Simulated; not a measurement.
# Cs2MoCl6, PBE: a self-consistent calculation at fixed positions

Program: an electronic-structure code (development build), plane waves with its own PAW datasets. The cell matches entry 8102884 of the Crystallography Open Database, at 1.040 times its volume per atom.

## Input

Lengths are in Å, energies in eV and positions fractional. Keys for the starting density, mixing and convergence are left out.

```yaml
crystal:
  lattice:
    - [0.0, 5.172415, 5.172415]
    - [5.172415, 0.0, 5.172415]
    - [5.172415, 5.172415, 0.0]
  atoms:
    - { symbol: Cs, position: [0.25, 0.25, 0.25] }
    - { symbol: Cs, position: [0.75, 0.75, 0.75] }
    - { symbol: Mo, position: [0.0, 0.0, 0.0] }
    - { symbol: Cl, position: [0.2306, 0.7694, 0.2306] }
    - { symbol: Cl, position: [0.2306, 0.7694, 0.7694] }
    - { symbol: Cl, position: [0.7694, 0.2306, 0.7694] }
    - { symbol: Cl, position: [0.7694, 0.2306, 0.2306] }
    - { symbol: Cl, position: [0.2306, 0.2306, 0.7694] }
    - { symbol: Cl, position: [0.7694, 0.7694, 0.2306] }
kpoints:
  mp_grid: { grid: [3, 3, 3], shift: [0.0, 0.0, 0.0] }
magnetization:
  spin_polarized: false
scf:
  occupations: { method: fermi_dirac }
  lower_state_search: "off"
hamiltonian:
  pseudopotentials: { kind: paw }
  xc: pbe
basis:
  ecutwfc: 420
```

## Result

- Free energy: -22787.4584 eV per cell, -2531.9398 eV per atom (its zero depends on the PAW datasets)
- Energy extrapolated to zero smearing: -22787.2894 eV per cell
- Valence electrons: 74
- k-points at the start of the run: 4
- Spin: not polarised

Electrons near each atom are the smooth valence density's integral over a sphere (radii in Å: Cs 1.40, Mo 1.40, Cl 1.28). The spheres may overlap, only waves up to 11 Å⁻¹ are summed, and the values aren't ionic charges.

| Atom | Electrons |
|---|---|
| Cs 1 | 6.69 |
| Cs 2 | 6.69 |
| Mo 3 | 12.59 |
| Cl 4 | 6.24 |
| Cl 5 | 6.24 |
| Cl 6 | 6.24 |
| Cl 7 | 6.24 |
| Cl 8 | 6.24 |
| Cl 9 | 6.24 |

Long-wave Fourier components of the smooth valence density, as its integral over the cell times exp(-iG·r), in electrons:

| h k l | d, Å | Re | Im |
|---|---|---|---|
| 0 0 1 | 5.973 | 16.0 | 0.00 |
| 0 1 0 | 5.973 | 16.0 | 0.00 |
| 1 0 0 | 5.973 | 16.0 | 0.00 |
| 1 1 1 | 5.973 | 16.0 | 0.00 |
| 0 1 1 | 5.172 | 10.7 | 0.00 |
| 1 0 1 | 5.172 | 10.7 | 0.00 |
| 1 1 0 | 5.172 | 10.7 | 0.00 |
| 0 1 -1 | 3.657 | 8.97 | 0.00 |
| 1 0 -1 | 3.657 | 8.97 | 0.00 |
| 1 1 2 | 3.657 | 8.97 | 0.00 |
| 1 -1 0 | 3.657 | 8.97 | 0.00 |
| 1 2 1 | 3.657 | 8.97 | 0.00 |
| 2 1 1 | 3.657 | 8.97 | 0.00 |
| 0 1 2 | 3.119 | 6.99 | 0.00 |

This state isn't known to be the ground state.
